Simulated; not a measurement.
# F6ZnNb, PBE: a self-consistent calculation at fixed positions

Program: an electronic-structure code (development build), plane waves with its own PAW datasets. The cell is a known structure type with other elements put in, then strained and with its atoms displaced. It was generated, and needn't be a real material.

## Input

Lengths are in Å, energies in eV and positions fractional. Keys for the starting density, mixing and convergence are left out.

```yaml
crystal:
  lattice:
    - [5.366114, 0.006935, 0.098888]
    - [-2.677051, 4.844692, -0.175806]
    - [-2.59379, 1.483826, 4.356062]
  atoms:
    - { symbol: F, position: [0.385108, 0.987159, 0.173561] }
    - { symbol: F, position: [0.048347, 0.200512, 0.204838] }
    - { symbol: F, position: [0.768507, 0.577833, 0.22088] }
    - { symbol: F, position: [0.615674, 0.033148, 0.786912] }
    - { symbol: F, position: [0.957144, 0.788324, 0.774676] }
    - { symbol: F, position: [0.257398, 0.390122, 0.767711] }
    - { symbol: Zn, position: [0.98348, 0.002126, 0.955748] }
    - { symbol: Nb, position: [0.451444, 0.513362, 0.452803] }
kpoints:
  mp_grid: { grid: [4, 4, 4], shift: [0.0, 0.0, 0.5] }
magnetization:
  spin_polarized: false
scf:
  occupations: { method: fermi_dirac }
  lower_state_search: "off"
hamiltonian:
  pseudopotentials: { kind: paw }
  xc: pbe
basis:
  ecutwfc: 420
```

## Result

- Free energy: -12720.2641 eV per cell, -1590.0330 eV per atom (its zero depends on the PAW datasets)
- Energy extrapolated to zero smearing: -12720.1512 eV per cell
- Valence electrons: 67
- k-points at the start of the run: 32
- Spin: not polarised

Electrons near each atom are the smooth valence density's integral over a sphere (radii in Å: F 0.96, Zn 1.40, Nb 1.40). The spheres may overlap, only waves up to 11 Å⁻¹ are summed, and the values aren't ionic charges.

| Atom | Electrons |
|---|---|
| F 1 | 6.64 |
| F 2 | 6.66 |
| F 3 | 6.62 |
| F 4 | 6.69 |
| F 5 | 6.71 |
| F 6 | 6.67 |
| Zn 7 | 12.72 |
| Nb 8 | 10.54 |

Long-wave Fourier components of the smooth valence density, as the integral over the cell of the density times exp(-iG·r), in electrons:

| h k l | d, Å | Re | Im |
|---|---|---|---|
| 0 1 0 | 4.634 | 6.50 | -1.07 |
| 1 0 0 | 4.442 | 4.35 | -1.76 |
| 0 0 1 | 4.440 | 9.86 | 0.89 |
| 1 -1 -1 | 4.338 | 6.04 | -3.95 |
| 1 -1 0 | 3.944 | 19.4 | 1.98 |
| 1 0 -1 | 3.828 | 15.5 | -1.14 |
| 0 1 1 | 3.818 | 17.0 | 4.19 |
| 0 1 -1 | 2.817 | 19.1 | -5.82 |
| 1 1 0 | 2.771 | 0.92 | 2.39 |
| 1 -2 -1 | 2.761 | 0.36 | 3.01 |
| 1 0 1 | 2.726 | 12.7 | 4.77 |
| 2 -1 -1 | 2.682 | -3.55 | 4.17 |
| 1 -1 -2 | 2.640 | 11.6 | -4.14 |
| 1 -2 0 | 2.418 | -20.5 | 0.53 |

This state isn't known to be the ground state.
